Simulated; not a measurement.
# Zn2Au2, PBE: a self-consistent calculation at fixed positions

Program: an electronic-structure code (development build), plane waves with its own PAW datasets. The cell is a known structure type with other elements put in, then strained and with its atoms displaced. It was generated, and needn't be a real material.

## Input

Lengths are in Å, energies in eV and positions fractional. Keys for the starting density, mixing and convergence are left out.

```yaml
crystal:
  lattice:
    - [0.012186, 3.278743, 3.222767]
    - [3.152692, 0.034555, 3.200398]
    - [3.149387, 3.253069, 0.03786]
  atoms:
    - { symbol: Zn, position: [0.173145, 0.221272, 0.218032] }
    - { symbol: Zn, position: [0.610485, 0.796606, 0.776904] }
    - { symbol: Au, position: [0.900445, 0.016179, 0.096464] }
    - { symbol: Au, position: [0.513757, 0.499233, 0.499353] }
kpoints:
  mp_grid: { grid: [5, 5, 5], shift: [0.5, 0.5, 0.5] }
magnetization:
  spin_polarized: false
scf:
  occupations: { method: fermi_dirac }
  lower_state_search: "off"
hamiltonian:
  pseudopotentials: { kind: paw }
  xc: pbe
basis:
  ecutwfc: 420
```

## Result

- Free energy: -32936.5436 eV per cell, -8234.1359 eV per atom (its zero depends on the PAW datasets)
- Energy extrapolated to zero smearing: -32936.5236 eV per cell
- Valence electrons: 62
- k-points at the start of the run: 63
- Spin: not polarised

Electrons near each atom are the smooth valence density's integral over a sphere (radii in Å: Zn 1.40, Au 1.40). The spheres may overlap, only waves up to 11 Å⁻¹ are summed, and the values aren't ionic charges.

| Atom | Electrons |
|---|---|
| Zn 1 | 11.60 |
| Zn 2 | 11.43 |
| Au 3 | 18.02 |
| Au 4 | 17.99 |

Long-wave Fourier components of the smooth valence density, as its integral over the cell times exp(-iG·r), in electrons:

| h k l | d, Å | Re | Im |
|---|---|---|---|
| 1 1 1 | 3.721 | -3.35 | -2.58 |
| 1 0 0 | 3.702 | -5.36 | 6.90 |
| 0 1 0 | 3.669 | 4.28 | -1.69 |
| 0 0 1 | 3.663 | 0.98 | -7.74 |
| 1 0 1 | 3.248 | 11.5 | -12.1 |
| 1 1 0 | 3.192 | 8.88 | -5.03 |
| 0 1 1 | 3.145 | 5.71 | -7.22 |
| 2 1 1 | 2.298 | 19.5 | 16.8 |
| 1 1 2 | 2.263 | 25.1 | 1.81 |
| 1 -1 0 | 2.256 | 24.1 | 13.4 |
| 0 1 -1 | 2.256 | 29.8 | 3.09 |
| 1 2 1 | 2.246 | 27.0 | 4.70 |
| 1 0 -1 | 2.235 | 21.2 | 15.0 |
| 2 1 2 | 1.962 | 0.68 | 3.25 |

This state isn't known to be the ground state.
